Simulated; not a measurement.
# Te2Cu3O6Br2, PBE: a self-consistent calculation at fixed positions

Program: an electronic-structure code (development build), plane waves with its own PAW datasets. The cell is strained, with displaced atoms. It was generated, and needn't be a real material.

## Input

Lengths are in Å, energies in eV and positions fractional. Keys for the starting density, mixing and convergence are left out.

```yaml
crystal:
  lattice:
    - [-7.853474, 0.19485, 0.048796]
    - [-1.285577, -3.157218, 4.36209]
    - [-1.43476, 3.103167, 4.277209]
  atoms:
    - { symbol: Te, position: [0.735852, 0.65917, 0.700803] }
    - { symbol: Te, position: [0.25155, 0.32307, 0.376068] }
    - { symbol: Cu, position: [0.653959, 0.083894, 0.102279], spin: 1.0 }
    - { symbol: Cu, position: [0.346995, 0.934105, 0.923692], spin: 1.0 }
    - { symbol: O, position: [0.627702, 0.371269, 0.792053] }
    - { symbol: O, position: [0.364617, 0.221524, 0.61656] }
    - { symbol: O, position: [0.374081, 0.619813, 0.203412] }
    - { symbol: O, position: [0.629326, 0.806205, 0.381358] }
    - { symbol: Cu, position: [0.499652, 0.469992, 0.477376], spin: 1.0 }
    - { symbol: O, position: [0.37262, 0.185993, 0.145738] }
    - { symbol: O, position: [0.630266, 0.8752, 0.8536] }
    - { symbol: Br, position: [0.842618, 0.184124, 0.220211] }
    - { symbol: Br, position: [0.1477, 0.770436, 0.825016] }
kpoints:
  mp_grid: { grid: [3, 4, 4], shift: [0.0, 0.0, 0.5] }
magnetization:
  spin_polarized: true
scf:
  occupations: { method: cold, width: 0.0299 }
hamiltonian:
  pseudopotentials: { kind: paw }
  xc: pbe
basis:
  ecutwfc: 420
```

## Result

- Free energy: -42793.8160 eV per cell, -3291.8320 eV per atom (its zero depends on the PAW datasets)
- Energy extrapolated to zero smearing: -42793.8161 eV per cell
- Valence electrons: 139
- k-points at the start of the run: 24
- Spin: collinear
- Total spin moment of the cell: about 0.0 μB

Electrons near each atom are the smooth valence density's integral over a sphere (radii in Å: Te 1.40, Cu 1.40, O 0.95, Br 1.40). The spheres may overlap, only waves up to 11 Å⁻¹ are summed, and the values aren't ionic charges. The spin moments are the program's own, from other spheres that don't overlap.

| Atom | Electrons | Spin moment, μB |
|---|---|---|
| Te 1 | 15.47 | 0.00 |
| Te 2 | 16.08 | 0.00 |
| Cu 3 | 19.76 | -0.10 |
| Cu 4 | 19.15 | -0.04 |
| O 5 | 5.80 | 0.00 |
| O 6 | 6.10 | 0.01 |
| O 7 | 5.79 | 0.03 |
| O 8 | 5.74 | 0.00 |
| Cu 9 | 19.39 | 0.16 |
| O 10 | 5.96 | -0.01 |
| O 11 | 5.98 | -0.01 |
| Br 12 | 6.41 | -0.01 |
| Br 13 | 6.17 | 0.00 |

Long-wave Fourier components of the smooth valence density, as its integral over the cell times exp(-iG·r), in electrons:

| h k l | d, Å | Re | Im |
|---|---|---|---|
| 1 0 0 | 7.468 | -56.6 | 0.12 |
| 0 1 0 | 5.130 | 4.94 | -6.81 |
| 0 0 1 | 4.995 | 3.89 | -2.07 |
| 1 0 1 | 4.656 | -4.84 | 5.78 |
| 1 1 0 | 4.530 | -8.63 | 6.02 |
| 1 1 1 | 4.356 | 20.7 | -9.43 |
| 0 1 1 | 4.310 | 19.9 | 5.54 |
| 1 -1 0 | 3.980 | 9.77 | -3.23 |
| 1 0 -1 | 3.783 | 6.93 | -0.22 |
| 2 0 0 | 3.734 | -21.1 | -1.64 |
| 2 1 1 | 3.382 | -9.64 | 7.01 |
| 2 0 1 | 3.370 | -11.1 | -2.80 |
| 1 -1 -1 | 3.318 | -76.4 | -2.08 |
| 2 1 0 | 3.239 | -10.8 | -1.02 |

This state isn't known to be the ground state.
